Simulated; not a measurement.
# Hg2Ni, PBE: a self-consistent calculation at fixed positions

Program: an electronic-structure code (development build), plane waves with its own PAW datasets. The cell is a known structure type with other elements put in, then strained and with its atoms displaced. It was generated, and needn't be a real material.

## Input

Lengths are in Å, energies in eV and positions fractional. Keys for the starting density, mixing and convergence are left out.

```yaml
crystal:
  lattice:
    - [4.657071, 0.069628, 0.017584]
    - [0.069628, 4.628625, -0.035334]
    - [0.010929, -0.02196, 2.960369]
  atoms:
    - { symbol: Hg, position: [0.981519, 0.492353, 0.487007] }
    - { symbol: Hg, position: [0.480629, 0.030094, 0.45891] }
    - { symbol: Ni, position: [0.980063, 0.005676, 0.012032] }
kpoints:
  mp_grid: { grid: [4, 4, 6], shift: [0.0, 0.5, 0.0] }
magnetization:
  spin_polarized: false
scf:
  occupations: { method: fermi_dirac }
  lower_state_search: "off"
hamiltonian:
  pseudopotentials: { kind: paw }
  xc: pbe
basis:
  ecutwfc: 420
```

## Result

- Free energy: -33466.3521 eV per cell, -11155.4507 eV per atom (its zero depends on the PAW datasets)
- Energy extrapolated to zero smearing: -33466.3215 eV per cell
- Valence electrons: 58
- k-points at the start of the run: 48
- Spin: not polarised

Electrons near each atom are the smooth valence density's integral over a sphere (radii in Å: Hg 1.40, Ni 1.38). The spheres may overlap, only waves up to 11 Å⁻¹ are summed, and the values aren't ionic charges.

| Atom | Electrons |
|---|---|
| Hg 1 | 18.60 |
| Hg 2 | 18.60 |
| Ni 3 | 17.45 |

Long-wave Fourier components of the smooth valence density, as its integral over the cell times exp(-iG·r), in electrons:

| h k l | d, Å | Re | Im |
|---|---|---|---|
| 1 0 0 | 4.655 | 15.8 | 1.90 |
| 0 1 0 | 4.627 | 15.6 | -4.37 |
| 1 1 0 | 3.332 | -12.7 | -0.03 |
| 1 -1 0 | 3.233 | -11.9 | -2.69 |
| 0 0 1 | 2.960 | -10.7 | -5.19 |
| 0 1 -1 | 2.511 | 13.3 | 4.70 |
| 1 0 1 | 2.507 | 11.7 | 2.42 |
| 1 0 -1 | 2.489 | 11.9 | 0.69 |
| 0 1 1 | 2.476 | 12.1 | -0.75 |
| 2 0 0 | 2.328 | 30.0 | 7.44 |
| 0 2 0 | 2.313 | 30.0 | -3.46 |
| 1 1 -1 | 2.219 | 28.8 | -0.28 |
| 1 1 1 | 2.207 | 28.8 | 4.03 |
| 1 -1 1 | 2.201 | 27.6 | 7.11 |

This state isn't known to be the ground state.
